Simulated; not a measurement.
# KY2P2O8, PBE: a self-consistent calculation at fixed positions

Program: an electronic-structure code (development build), plane waves with its own PAW datasets. The cell is a stack of two films. It was generated, and needn't be a real material.

## Input

Lengths are in Å, energies in eV and positions fractional. Keys for the starting density, mixing and convergence are left out.

```yaml
crystal:
  lattice:
    - [5.117035, 0.019974, -0.063789]
    - [2.039084, 4.781495, 0.015373]
    - [-0.11752, 0.081526, 9.507942]
  atoms:
    - { symbol: K, position: [0.17876, 0.671225, 0.158383] }
    - { symbol: "Y", position: [0.694905, 0.038069, 0.624496] }
    - { symbol: "Y", position: [0.712765, 0.545633, 0.938273] }
    - { symbol: P, position: [0.158602, 0.049008, 0.908165] }
    - { symbol: P, position: [0.179865, 0.547813, 0.61714] }
    - { symbol: O, position: [0.586991, 0.806798, 0.451025] }
    - { symbol: O, position: [0.888523, 0.650103, 0.743745] }
    - { symbol: O, position: [0.908889, 0.1369, 0.825626] }
    - { symbol: O, position: [0.104447, 0.799456, 0.511398] }
    - { symbol: O, position: [0.269923, 0.265561, 0.520221] }
    - { symbol: O, position: [0.739618, 0.313602, 0.451204] }
    - { symbol: O, position: [0.417267, 0.465519, 0.729822] }
    - { symbol: O, position: [0.4194, 0.953343, 0.831152] }
kpoints:
  mp_grid: { grid: [4, 4, 2], shift: [0.0, 0.0, 0.0] }
magnetization:
  spin_polarized: false
scf:
  occupations: { method: fermi_dirac, width: 0.129 }
  lower_state_search: "off"
hamiltonian:
  pseudopotentials: { kind: paw }
  xc: pbe
basis:
  ecutwfc: 420
```

## Result

- Free energy: -15283.4367 eV per cell, -1175.6490 eV per atom (its zero depends on the PAW datasets)
- Energy extrapolated to zero smearing: -15283.2217 eV per cell
- Valence electrons: 89
- k-points at the start of the run: 20
- Spin: not polarised

Electrons near each atom are the smooth valence density's integral over a sphere (radii in Å: K 1.40, Y 1.40, P 1.39, O 0.95). The spheres may overlap, only waves up to 11 Å⁻¹ are summed, and the values aren't ionic charges.

| Atom | Electrons |
|---|---|
| K 1 | 7.84 |
| Y 2 | 9.22 |
| Y 3 | 8.94 |
| P 4 | 8.45 |
| P 5 | 8.19 |
| O 6 | 5.29 |
| O 7 | 5.73 |
| O 8 | 6.09 |
| O 9 | 5.78 |
| O 10 | 5.70 |
| O 11 | 5.28 |
| O 12 | 5.91 |
| O 13 | 5.99 |

Long-wave Fourier components of the smooth valence density, as its integral over the cell times exp(-iG·r), in electrons:

| h k l | d, Å | Re | Im |
|---|---|---|---|
| 0 0 1 | 9.505 | -11.6 | 28.9 |
| 0 1 0 | 4.773 | -1.80 | 6.75 |
| 0 0 2 | 4.752 | 7.28 | 3.10 |
| 1 0 0 | 4.697 | -0.47 | 3.54 |
| 1 1 0 | 4.308 | 3.18 | 3.81 |
| 0 1 1 | 4.295 | -0.40 | 7.75 |
| 1 0 -1 | 4.262 | 10.9 | 1.04 |
| 0 1 -1 | 4.236 | -9.25 | 0.02 |
| 1 0 1 | 4.163 | -3.57 | -3.06 |
| 1 1 -1 | 3.941 | 3.58 | -10.6 |
| 1 1 1 | 3.907 | 2.78 | -18.7 |
| 0 1 2 | 3.397 | 6.05 | 1.18 |
| 1 0 -2 | 3.391 | 8.26 | 5.47 |
| 0 1 -2 | 3.339 | -2.35 | -6.28 |

This state isn't known to be the ground state.
